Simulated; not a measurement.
# F6B2Cs2Na4, r2SCAN: a self-consistent calculation at fixed positions

Program: an electronic-structure code (development build), plane waves with its own PAW datasets. The cell is a known structure type with other elements put in, at an estimated volume. It was generated, and needn't be a real material.

## Input

Lengths are in Å, energies in eV and positions fractional. Keys for the starting density, mixing and convergence are left out.

```yaml
crystal:
  lattice:
    - [6.497477, 0.0, 0.0]
    - [0.0, 6.013432, 0.0]
    - [0.0, 0.0, 5.810311]
  atoms:
    - { symbol: F, position: [0.25, 0.9556, 0.6512] }
    - { symbol: F, position: [0.25, 0.5444, 0.6512] }
    - { symbol: F, position: [0.75, 0.0444, 0.3488] }
    - { symbol: F, position: [0.75, 0.4556, 0.3488] }
    - { symbol: B, position: [0.25, 0.75, 0.7817] }
    - { symbol: B, position: [0.75, 0.25, 0.2183] }
    - { symbol: F, position: [0.25, 0.75, 0.0279] }
    - { symbol: F, position: [0.75, 0.25, 0.9721] }
    - { symbol: Cs, position: [0.75, 0.75, 0.8694] }
    - { symbol: Cs, position: [0.25, 0.25, 0.1306] }
    - { symbol: Na, position: [0.482, 0.75, 0.3581] }
    - { symbol: Na, position: [0.018, 0.75, 0.3581] }
    - { symbol: Na, position: [0.982, 0.25, 0.6419] }
    - { symbol: Na, position: [0.518, 0.25, 0.6419] }
kpoints:
  mp_grid: { grid: [3, 3, 3], shift: [0.5, 0.5, 0.0] }
magnetization:
  spin_polarized: false
scf:
  occupations: { method: fermi_dirac, width: 0.02 }
  lower_state_search: "off"
hamiltonian:
  pseudopotentials: { kind: paw }
  xc: r2scan
basis:
  ecutwfc: 500
```

## Result

- Free energy: -22495.5936 eV per cell, -1606.8281 eV per atom (its zero depends on the PAW datasets)
- Energy extrapolated to zero smearing: -22495.5882 eV per cell
- Valence electrons: 102
- k-points at the start of the run: 8
- Spin: not polarised

Electrons near each atom are the smooth valence density's integral over a sphere (radii in Å: F 0.96, B 1.15, Cs 1.40, Na 1.40). The spheres may overlap, only waves up to 11 Å⁻¹ are summed, and the values aren't ionic charges.

| Atom | Electrons |
|---|---|
| F 1 | 6.82 |
| F 2 | 6.82 |
| F 3 | 6.82 |
| F 4 | 6.82 |
| B 5 | 4.58 |
| B 6 | 4.58 |
| F 7 | 6.84 |
| F 8 | 6.84 |
| Cs 9 | 6.75 |
| Cs 10 | 6.75 |
| Na 11 | 8.34 |
| Na 12 | 8.34 |
| Na 13 | 8.34 |
| Na 14 | 8.34 |

Long-wave Fourier components of the smooth valence density, as its integral over the cell times exp(-iG·r), in electrons:

| h k l | d, Å | Re | Im |
|---|---|---|---|
| 0 0 1 | 5.810 | -12.9 | 0.00 |
| 1 1 0 | 4.413 | 16.2 | 0.00 |
| 1 -1 0 | 4.413 | -16.2 | 0.00 |
| 1 0 1 | 4.331 | 11.7 | 0.00 |
| 1 0 -1 | 4.331 | -11.7 | 0.00 |
| 0 1 1 | 4.178 | 8.65 | 0.00 |
| 0 1 -1 | 4.178 | -8.65 | 0.00 |
| 1 1 1 | 3.514 | 0.97 | 0.00 |
| 1 1 -1 | 3.514 | 0.97 | 0.00 |
| 1 -1 1 | 3.514 | -0.97 | 0.00 |
| 1 -1 -1 | 3.514 | -0.97 | 0.00 |
| 2 0 0 | 3.249 | -16.0 | 0.00 |
| 0 2 0 | 3.007 | -27.7 | 0.00 |
| 0 0 2 | 2.905 | -4.95 | 0.00 |

This state isn't known to be the ground state.
